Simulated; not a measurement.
# AlAsO4Be, PBE: a self-consistent calculation at fixed positions

Program: an electronic-structure code (development build), plane waves with its own PAW datasets. The cell is a crystal's, with a point defect. It was generated, and needn't be a real material.

## Input

Lengths are in Å, energies in eV and positions fractional. Keys for the starting density, mixing and convergence are left out.

```yaml
crystal:
  lattice:
    - [-2.549274, 2.66956, 3.600068]
    - [2.545699, -2.531184, 3.495315]
    - [2.536313, 2.518223, -3.497953]
  atoms:
    - { symbol: Al, position: [0.002433, 0.996086, 0.000476] }
    - { symbol: As, position: [0.256001, 0.753569, 0.486308] }
    - { symbol: O, position: [0.400425, 0.355951, 0.496689] }
    - { symbol: O, position: [0.67212, 0.150821, 0.055226] }
    - { symbol: O, position: [0.840415, 0.887446, 0.475039] }
    - { symbol: O, position: [0.123394, 0.627333, 0.969598] }
    - { symbol: Be, position: [0.488481, 0.545189, 0.993638] }
kpoints:
  mp_grid: { grid: [4, 4, 5], shift: [0.0, 0.5, 0.5] }
magnetization:
  spin_polarized: false
scf:
  occupations: { method: gaussian, width: 0.0435 }
  lower_state_search: "off"
hamiltonian:
  pseudopotentials: { kind: paw }
  xc: pbe
total_charge: -1
basis:
  ecutwfc: 420
```

## Result

- Free energy: -7747.7685 eV per cell, -1106.8241 eV per atom (its zero depends on the PAW datasets)
- Energy extrapolated to zero smearing: -7747.7643 eV per cell
- Valence electrons: 45
- k-points at the start of the run: 40
- Spin: not polarised

Electrons near each atom are the smooth valence density's integral over a sphere (radii in Å: Al 1.40, As 1.40, O 0.95, Be 1.31). The spheres may overlap, only waves up to 11 Å⁻¹ are summed, and the values aren't ionic charges.

| Atom | Electrons |
|---|---|
| Al 1 | 2.49 |
| As 2 | 13.97 |
| O 3 | 5.59 |
| O 4 | 5.57 |
| O 5 | 5.58 |
| O 6 | 5.67 |
| Be 7 | 1.74 |

Long-wave Fourier components of the smooth valence density, as its integral over the cell times exp(-iG·r), in electrons:

| h k l | d, Å | Re | Im |
|---|---|---|---|
| 1 0 0 | 4.266 | -0.35 | -9.47 |
| 1 0 -1 | 4.133 | 1.54 | 9.82 |
| 0 1 0 | 4.129 | 0.74 | 10.7 |
| 0 1 -1 | 4.109 | -0.66 | -8.58 |
| 1 -1 0 | 3.638 | -10.3 | 1.00 |
| 0 0 1 | 3.620 | -10.2 | -2.55 |
| 1 1 -1 | 3.546 | -8.25 | 1.32 |
| 1 -1 1 | 2.592 | -5.70 | 0.97 |
| 2 0 -1 | 2.576 | 7.33 | -16.8 |
| 1 1 0 | 2.568 | 10.7 | 14.9 |
| 1 -1 -1 | 2.541 | -6.36 | -0.32 |
| 0 2 -1 | 2.504 | 7.89 | -16.5 |
| 1 1 -2 | 2.500 | 10.4 | 13.1 |
| 2 -1 0 | 2.223 | -3.30 | 9.15 |

This state isn't known to be the ground state.
